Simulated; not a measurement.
# H4Gd2, PBE +U: a self-consistent calculation at fixed positions

Program: an electronic-structure code (development build), plane waves with its own PAW datasets. The cell is a known structure type with other elements put in, at an estimated volume. It was generated, and needn't be a real material.

## Input

Lengths are in Å, energies in eV and positions fractional. Keys for the starting density, mixing and convergence are left out.

```yaml
crystal:
  lattice:
    - [0.0, 3.63890753, 0.0]
    - [3.63890753, 0.0, 0.0]
    - [1.81945327, 1.81945327, -6.00140805]
  atoms:
    - { symbol: H, position: [0.416, 0.416, 0.168] }
    - { symbol: H, position: [0.166, 0.666, 0.668] }
    - { symbol: H, position: [0.334, 0.834, 0.332] }
    - { symbol: H, position: [0.584, 0.584, 0.832] }
    - { symbol: Gd, position: [0.0, 0.0, 0.0] }
    - { symbol: Gd, position: [0.75, 0.25, 0.5] }
kpoints:
  mp_grid: { grid: [5, 5, 3], shift: [0.5, 0.5, 0.0] }
magnetization:
  spin_polarized: true
scf:
  occupations: { method: fermi_dirac }
hamiltonian:
  pseudopotentials: { kind: paw }
  xc: pbe
  hubbard:
    projectors: all-electron-ortho-atomic
    sites: [{ species: Gd, l: f, u: 6.95, j: 0.73 }]
basis:
  ecutwfc: 420
```

## Result

- Free energy: -18727.3053 eV per cell, -3121.2175 eV per atom (its zero depends on the PAW datasets)
- Energy extrapolated to zero smearing: -18727.2639 eV per cell
- Valence electrons: 40
- k-points at the start of the run: 24
- Spin: collinear
- Total spin moment of the cell: about 15.0 μB

Electrons near each atom are the smooth valence density's integral over a sphere (radii in Å: H 0.66, Gd 1.40). The spheres may overlap, only waves up to 11 Å⁻¹ are summed, and the values aren't ionic charges. The spin moments are the program's own, from other spheres that don't overlap.

| Atom | Electrons | Spin moment, μB |
|---|---|---|
| H 1 | 0.56 | -0.04 |
| H 2 | 0.56 | -0.04 |
| H 3 | 0.56 | -0.04 |
| H 4 | 0.56 | -0.04 |
| Gd 5 | 15.63 | 7.15 |
| Gd 6 | 15.63 | 7.15 |

Long-wave Fourier components of the smooth valence density, as the integral over the cell of the density times exp(-iG·r), in electrons:

| h k l | d, Å | Re | Im |
|---|---|---|---|
| 0 1 0 | 3.482 | 10.3 | -10.3 |
| 0 1 1 | 3.482 | 10.3 | 10.3 |
| 1 0 0 | 3.482 | 10.3 | 10.3 |
| 1 0 1 | 3.482 | 10.3 | -10.3 |
| 0 0 2 | 3.001 | 19.1 | 0.00 |
| 0 1 2 | 2.692 | 9.34 | -9.34 |
| 0 1 -1 | 2.692 | 9.34 | 9.34 |
| 1 0 2 | 2.692 | 9.34 | 9.34 |
| 1 0 -1 | 2.692 | 9.34 | -9.34 |
| 1 -1 1 | 2.365 | 17.3 | 0.00 |
| 1 -1 -1 | 2.365 | 17.3 | 0.00 |
| 1 1 0 | 2.365 | 17.4 | 0.00 |
| 1 1 2 | 2.365 | 17.3 | 0.00 |
| 0 1 3 | 2.004 | 7.29 | 7.29 |

This state isn't known to be the ground state.
